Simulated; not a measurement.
# NiSeSb, r2SCAN: a self-consistent calculation at fixed positions

Program: an electronic-structure code (development build), plane waves with its own PAW datasets. The cell is a known structure type with other elements put in, then strained and with its atoms displaced. It was generated, and needn't be a real material.

## Input

Lengths are in Å, energies in eV and positions fractional. Keys for the starting density, mixing and convergence are left out.

```yaml
crystal:
  lattice:
    - [0.0576, 3.2139, 3.184829]
    - [3.195382, 0.054152, 3.188278]
    - [3.214305, 3.236271, 0.03523]
  atoms:
    - { symbol: Ni, position: [0.014755, 0.988284, 0.975241] }
    - { symbol: Se, position: [0.214556, 0.246688, 0.264818] }
    - { symbol: Sb, position: [0.744027, 0.764212, 0.76896] }
kpoints:
  mp_grid: { grid: [5, 5, 5], shift: [0.5, 0.5, 0.5] }
magnetization:
  spin_polarized: false
scf:
  occupations: { method: fermi_dirac }
  lower_state_search: "off"
hamiltonian:
  pseudopotentials: { kind: paw }
  xc: r2scan
basis:
  ecutwfc: 500
```

## Result

- Free energy: -17822.3157 eV per cell, -5940.7719 eV per atom (its zero depends on the PAW datasets)
- Energy extrapolated to zero smearing: -17822.2990 eV per cell
- Valence electrons: 49
- k-points at the start of the run: 63
- Spin: not polarised

Electrons near each atom are the smooth valence density's integral over a sphere (radii in Å: Ni 1.38, Se 1.40, Sb 1.40). The spheres may overlap, only waves up to 11 Å⁻¹ are summed, and the values aren't ionic charges.

| Atom | Electrons |
|---|---|
| Ni 1 | 17.47 |
| Se 2 | 14.88 |
| Sb 3 | 13.00 |

Long-wave Fourier components of the smooth valence density, as the integral over the cell of the density times exp(-iG·r), in electrons:

| h k l | d, Å | Re | Im |
|---|---|---|---|
| 1 1 1 | 3.729 | 11.2 | 3.96 |
| 0 0 1 | 3.675 | 14.7 | 0.37 |
| 0 1 0 | 3.646 | 15.9 | -0.87 |
| 1 0 0 | 3.641 | 17.0 | -3.01 |
| 1 0 1 | 3.197 | -6.43 | 0.18 |
| 0 1 1 | 3.175 | -6.63 | 5.91 |
| 1 1 0 | 3.169 | -6.13 | -2.51 |
| 1 1 2 | 2.280 | 26.4 | 1.95 |
| 2 1 1 | 2.262 | 26.3 | 2.78 |
| 1 2 1 | 2.256 | 26.3 | 2.19 |
| 0 1 -1 | 2.240 | 26.7 | 0.23 |
| 1 0 -1 | 2.229 | 25.8 | 0.86 |
| 1 -1 0 | 2.227 | 26.2 | 0.65 |
| 2 1 2 | 1.945 | 13.5 | 0.26 |

This state isn't known to be the ground state. Spin polarisation was switched off, and a magnetic state may lie much lower.
